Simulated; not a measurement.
# N6H6Gd2, a composed functional: a self-consistent calculation at fixed positions

Program: an electronic-structure code (development build), plane waves with its own PAW datasets. The cell is a known structure type with other elements put in, then strained and with its atoms displaced. It was generated, and needn't be a real material.

## Input

Lengths are in Å, energies in eV and positions fractional. Keys for the starting density, mixing and convergence are left out.

```yaml
crystal:
  lattice:
    - [3.147937, 5.453252, 0.000318]
    - [-3.148432, 5.453538, -2.8e-05]
    - [0.000198, 9.6e-05, 3.612524]
  atoms:
    - { symbol: "N", position: [0.381783, 0.923301, 0.258068] }
    - { symbol: "N", position: [0.079958, 0.316678, 0.755841] }
    - { symbol: "N", position: [0.681459, 0.391594, 0.2654] }
    - { symbol: "N", position: [0.612702, 0.079471, 0.745074] }
    - { symbol: "N", position: [0.900805, 0.694748, 0.235708] }
    - { symbol: "N", position: [0.31516, 0.603399, 0.760075] }
    - { symbol: H, position: [0.263255, 0.870426, 0.265765] }
    - { symbol: H, position: [0.126276, 0.141865, 0.752034] }
    - { symbol: H, position: [0.853497, 0.260095, 0.239598] }
    - { symbol: H, position: [0.737236, 0.109836, 0.735119] }
    - { symbol: H, position: [0.886837, 0.862092, 0.26896] }
    - { symbol: H, position: [0.137929, 0.744569, 0.747594] }
    - { symbol: Gd, position: [0.340556, 0.334884, 0.265184] }
    - { symbol: Gd, position: [0.657285, 0.679518, 0.726641] }
kpoints:
  mp_grid: { grid: [4, 4, 5], shift: [0.0, 0.0, 0.0] }
magnetization:
  spin_polarized: false
scf:
  occupations: { method: fermi_dirac, width: 0.0507 }
  lower_state_search: "off"
hamiltonian:
  pseudopotentials: { kind: paw }
  xc: { exchange: { rpbe: 0.59, rpw86: 0.41 }, correlation: pbe }
basis:
  ecutwfc: 420
```

## Result

- Free energy: -21130.2036 eV per cell, -1509.3003 eV per atom (its zero depends on the PAW datasets)
- Energy extrapolated to zero smearing: -21130.0162 eV per cell
- Valence electrons: 72
- k-points at the start of the run: 42
- Spin: not polarised

Electrons near each atom are the smooth valence density's integral over a sphere (radii in Å: N 1.02, H 0.66, Gd 1.40). The spheres may overlap, only waves up to 11 Å⁻¹ are summed, and the values aren't ionic charges.

| Atom | Electrons |
|---|---|
| N 1 | 4.95 |
| N 2 | 4.88 |
| N 3 | 4.91 |
| N 4 | 5.02 |
| N 5 | 4.87 |
| N 6 | 4.89 |
| H 7 | 1.10 |
| H 8 | 1.03 |
| H 9 | 1.04 |
| H 10 | 1.24 |
| H 11 | 0.97 |
| H 12 | 0.97 |
| Gd 13 | 15.91 |
| Gd 14 | 15.93 |

Long-wave Fourier components of the smooth valence density, as its integral over the cell times exp(-iG·r), in electrons:

| h k l | d, Å | Re | Im |
|---|---|---|---|
| 1 1 0 | 5.453 | -14.8 | 0.64 |
| 0 1 0 | 5.453 | -14.3 | 0.62 |
| 1 0 0 | 5.453 | -16.9 | 0.18 |
| 0 0 1 | 3.612 | -3.02 | -0.02 |
| 1 2 0 | 3.149 | 13.3 | -1.90 |
| 2 1 0 | 3.148 | 11.8 | -1.30 |
| 1 -1 0 | 3.148 | 13.5 | 1.08 |
| 1 1 1 | 3.012 | 12.8 | -0.09 |
| 1 0 1 | 3.012 | -9.57 | -0.68 |
| 0 1 -1 | 3.012 | 13.2 | -0.75 |
| 1 1 -1 | 3.012 | -11.1 | 1.60 |
| 0 1 1 | 3.011 | -11.7 | 0.45 |
| 1 0 -1 | 3.011 | 13.6 | -0.92 |
| 2 2 0 | 2.727 | -10.5 | 1.06 |

This state isn't known to be the ground state.
